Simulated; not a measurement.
# BY2C2, r2SCAN: a self-consistent calculation at fixed positions

Program: an electronic-structure code (development build), plane waves with its own PAW datasets. The cell is a known structure type with other elements put in, then strained and with its atoms displaced. It was generated, and needn't be a real material.

## Input

Lengths are in Å, energies in eV and positions fractional. Keys for the starting density, mixing and convergence are left out.

```yaml
crystal:
  lattice:
    - [0.09939, 3.55309, -0.063655]
    - [3.541698, 0.09939, -0.030067]
    - [1.868793, 1.928387, -5.740062]
  atoms:
    - { symbol: B, position: [0.946495, 0.987766, 0.002749] }
    - { symbol: "Y", position: [0.345851, 0.374922, 0.286429] }
    - { symbol: "Y", position: [0.647382, 0.637003, 0.693134] }
    - { symbol: C, position: [0.111528, 0.176463, 0.721788] }
    - { symbol: C, position: [0.795197, 0.874419, 0.29867] }
kpoints:
  mp_grid: { grid: [5, 5, 3], shift: [0.0, 0.0, 0.0] }
magnetization:
  spin_polarized: false
scf:
  occupations: { method: fermi_dirac }
  lower_state_search: "off"
hamiltonian:
  pseudopotentials: { kind: paw }
  xc: r2scan
basis:
  ecutwfc: 500
```

## Result

- Free energy: -8381.2706 eV per cell, -1676.2541 eV per atom (its zero depends on the PAW datasets)
- Energy extrapolated to zero smearing: -8381.2407 eV per cell
- Valence electrons: 33
- k-points at the start of the run: 38
- Spin: not polarised

Electrons near each atom are the smooth valence density's integral over a sphere (radii in Å: B 1.15, Y 1.40, C 1.06). The spheres may overlap, only waves up to 11 Å⁻¹ are summed, and the values aren't ionic charges.

| Atom | Electrons |
|---|---|
| B 1 | 3.01 |
| Y 2 | 9.05 |
| Y 3 | 9.14 |
| C 4 | 3.90 |
| C 5 | 3.89 |

Long-wave Fourier components of the smooth valence density, as its integral over the cell times exp(-iG·r), in electrons:

| h k l | d, Å | Re | Im |
|---|---|---|---|
| 0 0 1 | 5.690 | -4.40 | -0.25 |
| 1 0 1 | 3.421 | -2.06 | 0.74 |
| 0 1 1 | 3.393 | -0.94 | -0.89 |
| 0 1 0 | 3.363 | -3.35 | -0.07 |
| 1 0 0 | 3.353 | -2.58 | 1.27 |
| 0 0 2 | 2.845 | -11.2 | -0.51 |
| 1 0 2 | 2.638 | 5.71 | 0.97 |
| 0 1 2 | 2.607 | 6.08 | 1.91 |
| 1 1 1 | 2.577 | 13.6 | 1.07 |
| 0 1 -1 | 2.567 | 5.02 | -0.34 |
| 1 0 -1 | 2.547 | 5.53 | -1.35 |
| 1 -1 0 | 2.438 | 12.0 | 2.35 |
| 1 1 2 | 2.381 | -2.60 | -0.05 |
| 1 1 0 | 2.316 | -2.09 | 0.10 |

This state isn't known to be the ground state.
